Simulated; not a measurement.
# K4Ag2As2, PBE: a self-consistent calculation at fixed positions

Program: an electronic-structure code (development build), plane waves with its own PAW datasets. The cell is strained, with displaced atoms. It was generated, and needn't be a real material.

## Input

Lengths are in Å, energies in eV and positions fractional. Keys for the starting density, mixing and convergence are left out.

```yaml
crystal:
  lattice:
    - [4.916338, 3.861139, -0.007678]
    - [4.919701, -3.865394, 0.008804]
    - [-0.000677, 0.012528, -5.927122]
  atoms:
    - { symbol: K, position: [0.681192, 0.969426, 0.750019] }
    - { symbol: K, position: [0.319789, 0.031296, 0.263557] }
    - { symbol: K, position: [0.979544, 0.686113, 0.266728] }
    - { symbol: K, position: [0.035985, 0.314228, 0.744339] }
    - { symbol: Ag, position: [0.499737, 0.489176, 0.995556] }
    - { symbol: Ag, position: [0.500563, 0.513052, 0.494352] }
    - { symbol: As, position: [0.241249, 0.76455, 0.753976] }
    - { symbol: As, position: [0.761703, 0.25215, 0.244747] }
kpoints:
  mp_grid: { grid: [3, 3, 3], shift: [0.5, 0.0, 0.0] }
magnetization:
  spin_polarized: false
scf:
  occupations: { method: fermi_dirac }
  lower_state_search: "off"
hamiltonian:
  pseudopotentials: { kind: paw }
  xc: pbe
basis:
  ecutwfc: 420
```

## Result

- Free energy: -31047.5345 eV per cell, -3880.9418 eV per atom (its zero depends on the PAW datasets)
- Energy extrapolated to zero smearing: -31047.5341 eV per cell
- Valence electrons: 104
- k-points at the start of the run: 14
- Spin: not polarised

Electrons near each atom are the smooth valence density's integral over a sphere (radii in Å: K 1.40, Ag 1.40, As 1.40). The spheres may overlap, only waves up to 11 Å⁻¹ are summed, and the values aren't ionic charges.

| Atom | Electrons |
|---|---|
| K 1 | 7.85 |
| K 2 | 7.86 |
| K 3 | 7.86 |
| K 4 | 7.86 |
| Ag 5 | 18.18 |
| Ag 6 | 18.17 |
| As 7 | 14.12 |
| As 8 | 14.14 |

Long-wave Fourier components of the smooth valence density, as the integral over the cell of the density times exp(-iG·r), in electrons:

| h k l | d, Å | Re | Im |
|---|---|---|---|
| 0 1 0 | 6.079 | -24.1 | 0.17 |
| 1 0 0 | 6.074 | -23.9 | -0.69 |
| 0 0 1 | 5.927 | -0.88 | -0.05 |
| 1 1 0 | 4.918 | 42.3 | -1.42 |
| 0 1 -1 | 4.251 | 14.9 | -4.12 |
| 1 0 1 | 4.249 | 14.4 | 0.31 |
| 0 1 1 | 4.236 | -15.2 | -1.31 |
| 1 0 -1 | 4.235 | -15.6 | 0.63 |
| 1 -1 0 | 3.863 | 0.21 | -0.70 |
| 1 1 -1 | 3.785 | 1.76 | 2.79 |
| 1 1 1 | 3.784 | 1.08 | 1.70 |
| 1 -1 1 | 3.243 | -18.9 | -0.66 |
| 1 -1 -1 | 3.230 | 18.2 | -1.63 |
| 0 2 0 | 3.039 | 7.47 | 1.74 |

This state isn't known to be the ground state.
